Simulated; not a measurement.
# Ag8As4, r2SCAN: a self-consistent calculation at fixed positions

Program: an electronic-structure code (development build), plane waves with its own PAW datasets. The cell is a known structure type with other elements put in, then strained and with its atoms displaced. It was generated, and needn't be a real material.

## Input

Lengths are in Å, energies in eV and positions fractional. Keys for the starting density, mixing and convergence are left out.

```yaml
crystal:
  lattice:
    - [4.225669, 0.001504, 0.004637]
    - [0.002464, 6.919678, 0.038858]
    - [-1.290642, 0.043023, 7.705634]
  atoms:
    - { symbol: Ag, position: [0.760098, 0.02575, 0.319897] }
    - { symbol: Ag, position: [0.73841, 0.515618, 0.184241] }
    - { symbol: Ag, position: [0.228277, 0.988121, 0.702216] }
    - { symbol: Ag, position: [0.283755, 0.474306, 0.803531] }
    - { symbol: Ag, position: [0.289644, 0.327049, 0.445654] }
    - { symbol: Ag, position: [0.211893, 0.820208, 0.057645] }
    - { symbol: Ag, position: [0.723374, 0.681909, 0.567135] }
    - { symbol: Ag, position: [0.784502, 0.168916, 0.93074] }
    - { symbol: As, position: [0.352408, 0.246035, 0.135955] }
    - { symbol: As, position: [0.130415, 0.731507, 0.366618] }
    - { symbol: As, position: [0.630661, 0.763066, 0.867768] }
    - { symbol: As, position: [0.851157, 0.25355, 0.633186] }
kpoints:
  mp_grid: { grid: [4, 3, 3], shift: [0.5, 0.0, 0.5] }
magnetization:
  spin_polarized: false
scf:
  occupations: { method: fermi_dirac }
  lower_state_search: "off"
hamiltonian:
  pseudopotentials: { kind: paw }
  xc: r2scan
basis:
  ecutwfc: 500
```

## Result

- Free energy: -80286.7087 eV per cell, -6690.5591 eV per atom (its zero depends on the PAW datasets)
- Energy extrapolated to zero smearing: -80286.5911 eV per cell
- Valence electrons: 212
- k-points at the start of the run: 18
- Spin: not polarised

Electrons near each atom are the smooth valence density's integral over a sphere (radii in Å: Ag 1.40, As 1.40). The spheres may overlap, only waves up to 11 Å⁻¹ are summed, and the values aren't ionic charges.

| Atom | Electrons |
|---|---|
| Ag 1 | 18.06 |
| Ag 2 | 18.11 |
| Ag 3 | 18.15 |
| Ag 4 | 18.09 |
| Ag 5 | 18.15 |
| Ag 6 | 18.13 |
| Ag 7 | 18.13 |
| Ag 8 | 18.14 |
| As 9 | 14.16 |
| As 10 | 14.18 |
| As 11 | 14.27 |
| As 12 | 14.27 |

Long-wave Fourier components of the smooth valence density, as its integral over the cell times exp(-iG·r), in electrons:

| h k l | d, Å | Re | Im |
|---|---|---|---|
| 0 0 1 | 7.707 | -0.14 | 3.66 |
| 0 1 0 | 6.919 | 0.20 | -1.74 |
| 0 1 1 | 5.178 | 6.29 | 4.47 |
| 0 1 -1 | 5.120 | 5.07 | -0.97 |
| 1 0 0 | 4.168 | -0.74 | 0.82 |
| 1 0 -1 | 3.947 | -16.4 | 0.03 |
| 0 0 2 | 3.853 | -6.36 | 1.22 |
| 1 1 0 | 3.575 | 9.82 | 3.95 |
| 1 -1 0 | 3.567 | 11.0 | 0.48 |
| 0 2 0 | 3.460 | -22.8 | -1.59 |
| 1 0 1 | 3.438 | -4.44 | -3.58 |
| 1 -1 -1 | 3.434 | 5.12 | -5.39 |
| 1 1 -1 | 3.424 | -3.43 | -6.86 |
| 0 1 2 | 3.383 | -4.15 | 7.67 |

This state isn't known to be the ground state.
